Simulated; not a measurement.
# Mo, r2SCAN: a self-consistent calculation at fixed positions

Program: an electronic-structure code (development build), plane waves with its own PAW datasets. The system is an isolated atom, molecule or cluster in a periodic box.

## Input

Lengths are in Å, energies in eV and positions fractional. Keys for the starting density, mixing and convergence are left out.

```yaml
crystal:
  lattice:
    - [9.991999, 0.0, 0.0]
    - [0.0, 9.991999, 0.0]
    - [0.0, 0.0, 9.991999]
  atoms:
    - { symbol: Mo, position: [0.5, 0.5, 0.5], spin: 6.0 }
kpoints:
  mp_grid: { grid: [1, 1, 1], shift: [0.0, 0.0, 0.0] }
magnetization:
  spin_polarized: true
scf:
  occupations: { method: fermi_dirac }
hamiltonian:
  pseudopotentials: { kind: paw }
  xc: r2scan
basis:
  ecutwfc: 500
```

## Result

- Free energy: -4961.9723 eV per cell, -4961.9723 eV per atom (its zero depends on the PAW datasets)
- Energy extrapolated to zero smearing: -4961.9723 eV per cell
- Valence electrons: 14
- k-points at the start of the run: 1
- Spin: collinear
- Total spin moment of the cell: about 6.0 μB

Electrons near each atom are the smooth valence density's integral over a sphere (radii in Å: Mo 1.40). The spheres may overlap, only waves up to 11 Å⁻¹ are summed, and the values aren't ionic charges. The spin moments are the program's own, from other spheres that don't overlap.

| Atom | Electrons | Spin moment, μB |
|---|---|---|
| Mo 1 | 12.25 | 6.00 |

Long-wave Fourier components of the smooth valence density, as its integral over the cell times exp(-iG·r), in electrons:

| h k l | d, Å | Re | Im |
|---|---|---|---|
| 0 0 1 | 9.992 | -13.1 | 0.00 |
| 0 1 0 | 9.992 | -13.1 | 0.00 |
| 1 0 0 | 9.992 | -13.1 | 0.00 |
| 0 1 1 | 7.065 | 12.4 | 0.00 |
| 0 1 -1 | 7.065 | 12.4 | 0.00 |
| 1 0 1 | 7.065 | 12.4 | 0.00 |
| 1 0 -1 | 7.065 | 12.4 | 0.00 |
| 1 1 0 | 7.065 | 12.4 | 0.00 |
| 1 -1 0 | 7.065 | 12.4 | 0.00 |
| 1 1 1 | 5.769 | -11.7 | 0.00 |
| 1 1 -1 | 5.769 | -11.7 | 0.00 |
| 1 -1 1 | 5.769 | -11.7 | 0.00 |
| 1 -1 -1 | 5.769 | -11.7 | 0.00 |
| 0 0 2 | 4.996 | 11.0 | 0.00 |

This state isn't known to be the ground state.
